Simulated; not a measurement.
# BaTiO3, r2SCANh: a self-consistent calculation at fixed positions

Program: an electronic-structure code (development build), plane waves with its own PAW datasets. The cell matches entry 9014743 of the Crystallography Open Database, at 1.048 times its volume per atom.

## Input

Lengths are in Å, energies in eV and positions fractional. Keys for the starting density, mixing and convergence are left out.

```yaml
crystal:
  lattice:
    - [4.06672874, 0.0, 0.0]
    - [0.01142739, 4.06670843, 0.0]
    - [0.01142739, 0.01139692, 4.06669827]
  atoms:
    - { symbol: Ba, position: [0.0, 0.0, 0.0], spin: 0.0 }
    - { symbol: Ti, position: [0.4872, 0.4872, 0.4872], spin: 1.0 }
    - { symbol: O, position: [0.5109, 0.5109, 0.0193], spin: 0.0 }
    - { symbol: O, position: [0.0193, 0.5109, 0.5109], spin: 0.0 }
    - { symbol: O, position: [0.5109, 0.0193, 0.5109], spin: 0.0 }
kpoints:
  mp_grid: { grid: [3, 3, 3], shift: [0, 0, 0] }
magnetization:
  spin_polarized: true
scf:
  occupations: { method: gaussian, width: 0.0846 }
hamiltonian:
  pseudopotentials: { kind: paw }
  xc: r2scanh
basis:
  ecutwfc: 500
```

## Result

The hybrid ran on the mesh above. Its free energy and density were then corrected to a 5×5×5 mesh, by adding the change that an r2SCAN run showed between the two meshes.

- Free energy: -10182.7686 eV per cell, -2036.5537 eV per atom (its zero depends on the PAW datasets)
- Valence electrons: 40
- k-points at the start of the run: 6
- Spin: collinear, with every site's spin moment under 0.01 μB

Electrons near each atom are the smooth valence density's integral over a sphere (radii in Å: Ba 1.40, Ti 1.40, O 0.95). The spheres may overlap, only waves up to 11 Å⁻¹ are summed, and the values aren't ionic charges.

| Atom | Electrons |
|---|---|
| Ba 1 | 7.39 |
| Ti 2 | 11.58 |
| O 3 | 5.73 |
| O 4 | 5.73 |
| O 5 | 5.73 |

Long-wave Fourier components of the smooth valence density, as its integral over the cell times exp(-iG·r), in electrons:

| h k l | d, Å | Re | Im |
|---|---|---|---|
| 0 1 0 | 4.067 | -8.51 | -0.63 |
| 0 0 1 | 4.067 | -8.51 | -0.63 |
| 1 0 0 | 4.067 | -8.51 | -0.63 |
| 0 1 1 | 2.880 | 5.62 | 2.23 |
| 1 1 0 | 2.880 | 5.62 | 2.23 |
| 1 0 1 | 2.880 | 5.62 | 2.23 |
| 0 1 -1 | 2.872 | 5.56 | 0.00 |
| 1 0 -1 | 2.872 | 5.56 | 0.00 |
| 1 -1 0 | 2.872 | 5.56 | 0.00 |
| 1 1 1 | 2.354 | 7.14 | -4.30 |
| 1 1 -1 | 2.346 | 7.27 | -1.44 |
| 1 -1 1 | 2.346 | 7.27 | -1.44 |
| 1 -1 -1 | 2.346 | 7.27 | 1.44 |
| 0 2 0 | 2.033 | 15.0 | -0.85 |

This state isn't known to be the ground state. A hybrid can settle in a wrong state on a partly filled d or f shell, so these values are doubtful.
